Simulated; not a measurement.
# Ga2Fe, a composed functional: a self-consistent calculation at fixed positions

Program: an electronic-structure code (development build), plane waves with its own PAW datasets. The cell is a known structure type with other elements put in, then strained and with its atoms displaced. It was generated, and needn't be a real material.

## Input

Lengths are in Å, energies in eV and positions fractional. Keys for the starting density, mixing and convergence are left out.

```yaml
crystal:
  lattice:
    - [1.81051, 3.156362, 0.040425]
    - [-1.951451, 3.237734, 0.088763]
    - [-0.047201, 0.072833, 3.850867]
  atoms:
    - { symbol: Ga, position: [0.341386, 0.32009, 0.524675] }
    - { symbol: Ga, position: [0.674954, 0.637809, 0.471894] }
    - { symbol: Fe, position: [0.972409, 0.014698, 0.997254] }
kpoints:
  mp_grid: { grid: [6, 5, 5], shift: [0.0, 0.0, 0.0] }
magnetization:
  spin_polarized: false
scf:
  occupations: { method: fermi_dirac, width: 0.0314 }
  lower_state_search: "off"
hamiltonian:
  pseudopotentials: { kind: paw }
  xc: { exchange: r2scan, correlation: pbesol }
basis:
  ecutwfc: 500
```

## Result

- Free energy: -12076.7084 eV per cell, -4025.5695 eV per atom (its zero depends on the PAW datasets)
- Energy extrapolated to zero smearing: -12076.7038 eV per cell
- Valence electrons: 42
- k-points at the start of the run: 76
- Spin: not polarised

Electrons near each atom are the smooth valence density's integral over a sphere (radii in Å: Ga 1.40, Fe 1.40). The spheres may overlap, only waves up to 11 Å⁻¹ are summed, and the values aren't ionic charges.

| Atom | Electrons |
|---|---|
| Ga 1 | 12.82 |
| Ga 2 | 12.81 |
| Fe 3 | 15.21 |

Long-wave Fourier components of the smooth valence density, as its integral over the cell times exp(-iG·r), in electrons:

| h k l | d, Å | Re | Im |
|---|---|---|---|
| 0 0 1 | 3.848 | -7.31 | 0.01 |
| 0 1 0 | 3.302 | 1.68 | -2.52 |
| 1 1 0 | 3.193 | 3.22 | 0.26 |
| 1 0 0 | 3.180 | 2.26 | 2.55 |
| 0 1 1 | 2.558 | 21.4 | 0.80 |
| 1 1 1 | 2.505 | 15.1 | 1.45 |
| 0 1 -1 | 2.457 | 16.3 | -0.34 |
| 1 0 -1 | 2.453 | 15.5 | 1.22 |
| 1 0 1 | 2.450 | 20.0 | 1.50 |
| 1 1 -1 | 2.412 | 19.3 | 1.29 |
| 0 0 2 | 1.924 | 20.9 | 0.56 |
| 1 2 0 | 1.887 | 20.7 | 2.66 |
| 1 -1 0 | 1.879 | 20.5 | -0.28 |
| 2 1 0 | 1.819 | 20.1 | 2.31 |

This state isn't known to be the ground state.
